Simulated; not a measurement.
# H4K2N2, r2SCAN: a self-consistent calculation at fixed positions

Program: an electronic-structure code (development build), plane waves with its own PAW datasets. The cell is disordered. It was generated, and needn't be a real material.

## Input

Lengths are in Å, energies in eV and positions fractional. Keys for the starting density, mixing and convergence are left out.

```yaml
crystal:
  lattice:
    - [4.797253, -0.722305, -0.659073]
    - [-0.015074, 4.341588, 0.378617]
    - [-0.032182, 0.144208, 5.636949]
  atoms:
    - { symbol: H, position: [0.313817, 0.543014, 0.770108] }
    - { symbol: H, position: [0.242472, 0.967518, 0.978235] }
    - { symbol: H, position: [0.678199, 0.313727, 0.28167] }
    - { symbol: H, position: [0.41729, 0.89177, 0.409058] }
    - { symbol: K, position: [0.891856, 0.811021, 0.62278] }
    - { symbol: K, position: [0.183113, 0.425594, 0.191895] }
    - { symbol: "N", position: [0.398869, 0.218182, 0.70088] }
    - { symbol: "N", position: [0.631123, 0.220632, 0.003005] }
kpoints:
  mp_grid: { grid: [4, 4, 3], shift: [0.0, 0.5, 0.5] }
magnetization:
  spin_polarized: false
scf:
  occupations: { method: methfessel_paxton, width: 0.2838 }
  lower_state_search: "off"
hamiltonian:
  pseudopotentials: { kind: paw }
  xc: r2scan
basis:
  ecutwfc: 500
```

## Result

- Free energy: -3907.9470 eV per cell, -488.4934 eV per atom (its zero depends on the PAW datasets)
- Energy extrapolated to zero smearing: -3907.9437 eV per cell
- Valence electrons: 32
- k-points at the start of the run: 24
- Spin: not polarised

Electrons near each atom are the smooth valence density's integral over a sphere (radii in Å: H 0.66, K 1.40, N 1.02). The spheres may overlap, only waves up to 11 Å⁻¹ are summed, and the values aren't ionic charges.

| Atom | Electrons |
|---|---|
| H 1 | 0.50 |
| H 2 | 0.47 |
| H 3 | 0.51 |
| H 4 | 0.54 |
| K 5 | 7.85 |
| K 6 | 7.89 |
| N 7 | 4.30 |
| N 8 | 4.33 |

Long-wave Fourier components of the smooth valence density, as the integral over the cell of the density times exp(-iG·r), in electrons:

| h k l | d, Å | Re | Im |
|---|---|---|---|
| 0 0 1 | 5.557 | 0.56 | 2.01 |
| 1 0 0 | 4.791 | 0.19 | -2.61 |
| 0 1 0 | 4.283 | -1.32 | -4.80 |
| 1 0 -1 | 3.883 | 0.98 | -0.23 |
| 0 1 1 | 3.552 | -6.10 | -1.13 |
| 1 -1 0 | 3.458 | 2.38 | -2.69 |
| 1 0 1 | 3.418 | -7.20 | -2.70 |
| 0 1 -1 | 3.252 | 0.48 | -13.0 |
| 1 -1 -1 | 3.183 | -14.7 | -2.99 |
| 1 1 0 | 2.981 | -4.91 | 11.9 |
| 0 0 2 | 2.779 | -2.97 | -8.76 |
| 1 -1 1 | 2.739 | 2.35 | 6.84 |
| 1 1 -1 | 2.645 | 4.97 | -0.64 |
| 1 1 1 | 2.609 | -0.37 | -0.12 |

This state isn't known to be the ground state.
